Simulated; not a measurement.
# BaBeSiGa, PBE: a self-consistent calculation at fixed positions

Program: an electronic-structure code (development build), plane waves with its own PAW datasets. The cell is a known structure type with other elements put in, at an estimated volume. It was generated, and needn't be a real material.

## Input

Lengths are in Å, energies in eV and positions fractional. Keys for the starting density, mixing and convergence are left out.

```yaml
crystal:
  lattice:
    - [4.380357, 0.0, 0.0]
    - [-2.190178, 3.793502, 0.0]
    - [0.0, 0.0, 5.366917]
  atoms:
    - { symbol: Ba, position: [0.0, 0.0, 0.0] }
    - { symbol: Be, position: [0.6667, 0.3333, 0.8759] }
    - { symbol: Si, position: [0.3333, 0.6667, 0.4555] }
    - { symbol: Ga, position: [0.6667, 0.3333, 0.5423] }
kpoints:
  mp_grid: { grid: [5, 5, 4], shift: [0.0, 0.0, 0.0] }
magnetization:
  spin_polarized: false
scf:
  occupations: { method: fermi_dirac }
  lower_state_search: "off"
hamiltonian:
  pseudopotentials: { kind: paw }
  xc: pbe
basis:
  ecutwfc: 420
```

## Result

- Free energy: -10457.8461 eV per cell, -2614.4615 eV per atom (its zero depends on the PAW datasets)
- Energy extrapolated to zero smearing: -10457.8152 eV per cell
- Valence electrons: 29
- k-points at the start of the run: 33
- Spin: not polarised

Electrons near each atom are the smooth valence density's integral over a sphere (radii in Å: Ba 1.40, Be 1.31, Si 1.40, Ga 1.40). The spheres may overlap, only waves up to 11 Å⁻¹ are summed, and the values aren't ionic charges.

| Atom | Electrons |
|---|---|
| Ba 1 | 7.51 |
| Be 2 | 2.40 |
| Si 3 | 3.09 |
| Ga 4 | 12.38 |

Long-wave Fourier components of the smooth valence density, as its integral over the cell times exp(-iG·r), in electrons:

| h k l | d, Å | Re | Im |
|---|---|---|---|
| 0 0 1 | 5.367 | -5.69 | 3.22 |
| 0 1 0 | 3.793 | -1.64 | -8.12 |
| 1 0 0 | 3.793 | -1.64 | 8.12 |
| 1 -1 0 | 3.793 | -1.65 | -8.11 |
| 0 1 1 | 3.098 | 11.2 | 5.10 |
| 0 1 -1 | 3.098 | 5.56 | 7.67 |
| 1 0 1 | 3.098 | 5.56 | -7.67 |
| 1 0 -1 | 3.098 | 11.2 | -5.10 |
| 1 -1 1 | 3.098 | 11.2 | 5.10 |
| 1 -1 -1 | 3.098 | 5.57 | 7.67 |
| 0 0 2 | 2.683 | 10.4 | -3.65 |
| 0 1 2 | 2.191 | -5.03 | -3.50 |
| 0 1 -2 | 2.191 | 1.62 | -7.11 |
| 1 0 2 | 2.191 | 1.62 | 7.11 |

This state isn't known to be the ground state.
